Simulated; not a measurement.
# PtRb2Cl6, a composed functional: a self-consistent calculation at fixed positions

Program: an electronic-structure code (development build), plane waves with its own PAW datasets. The cell is a known structure type with other elements put in, at an estimated volume. It was generated, and needn't be a real material.

## Input

Lengths are in Å, energies in eV and positions fractional. Keys for the starting density, mixing and convergence are left out.

```yaml
crystal:
  lattice:
    - [0.0, 5.028944, 5.028944]
    - [5.028944, 0.0, 5.028944]
    - [5.028944, 5.028944, 0.0]
  atoms:
    - { symbol: Pt, position: [0.0, 0.0, 0.0] }
    - { symbol: Rb, position: [0.25, 0.25, 0.25] }
    - { symbol: Rb, position: [0.75, 0.75, 0.75] }
    - { symbol: Cl, position: [0.7632, 0.2368, 0.2368] }
    - { symbol: Cl, position: [0.2368, 0.7632, 0.2368] }
    - { symbol: Cl, position: [0.2368, 0.7632, 0.7632] }
    - { symbol: Cl, position: [0.7632, 0.2368, 0.7632] }
    - { symbol: Cl, position: [0.2368, 0.2368, 0.7632] }
    - { symbol: Cl, position: [0.7632, 0.7632, 0.2368] }
kpoints:
  mp_grid: { grid: [3, 3, 3], shift: [0.0, 0.0, 0.0] }
magnetization:
  spin_polarized: false
scf:
  occupations: { method: fermi_dirac, width: 0.0109 }
  lower_state_search: "off"
hamiltonian:
  pseudopotentials: { kind: paw }
  xc: { exchange: { b88: 0.7, rpw86: 0.3 }, correlation: lyp }
basis:
  ecutwfc: 420
```

## Result

- Free energy: -25674.1120 eV per cell, -2852.6791 eV per atom (its zero depends on the PAW datasets)
- Energy extrapolated to zero smearing: -25674.1120 eV per cell
- Valence electrons: 78
- k-points at the start of the run: 4
- Spin: not polarised

Electrons near each atom are the smooth valence density's integral over a sphere (radii in Å: Pt 1.40, Rb 1.40, Cl 1.28). The spheres may overlap, only waves up to 11 Å⁻¹ are summed, and the values aren't ionic charges.

| Atom | Electrons |
|---|---|
| Pt 1 | 16.96 |
| Rb 2 | 7.43 |
| Rb 3 | 7.43 |
| Cl 4 | 6.20 |
| Cl 5 | 6.20 |
| Cl 6 | 6.20 |
| Cl 7 | 6.20 |
| Cl 8 | 6.20 |
| Cl 9 | 6.20 |

Long-wave Fourier components of the smooth valence density, as its integral over the cell times exp(-iG·r), in electrons:

| h k l | d, Å | Re | Im |
|---|---|---|---|
| 0 0 1 | 5.807 | 18.3 | 0.00 |
| 0 1 0 | 5.807 | 18.3 | 0.00 |
| 1 0 0 | 5.807 | 18.3 | 0.00 |
| 1 1 1 | 5.807 | 18.3 | 0.00 |
| 0 1 1 | 5.029 | 12.7 | 0.00 |
| 1 0 1 | 5.029 | 12.7 | 0.00 |
| 1 1 0 | 5.029 | 12.7 | 0.00 |
| 0 1 -1 | 3.556 | 13.7 | 0.00 |
| 1 0 -1 | 3.556 | 13.7 | 0.00 |
| 1 1 2 | 3.556 | 13.7 | 0.00 |
| 1 2 1 | 3.556 | 13.7 | 0.00 |
| 1 -1 0 | 3.556 | 13.7 | 0.00 |
| 2 1 1 | 3.556 | 13.7 | 0.00 |
| 0 1 2 | 3.033 | 10.2 | 0.00 |

This state isn't known to be the ground state.
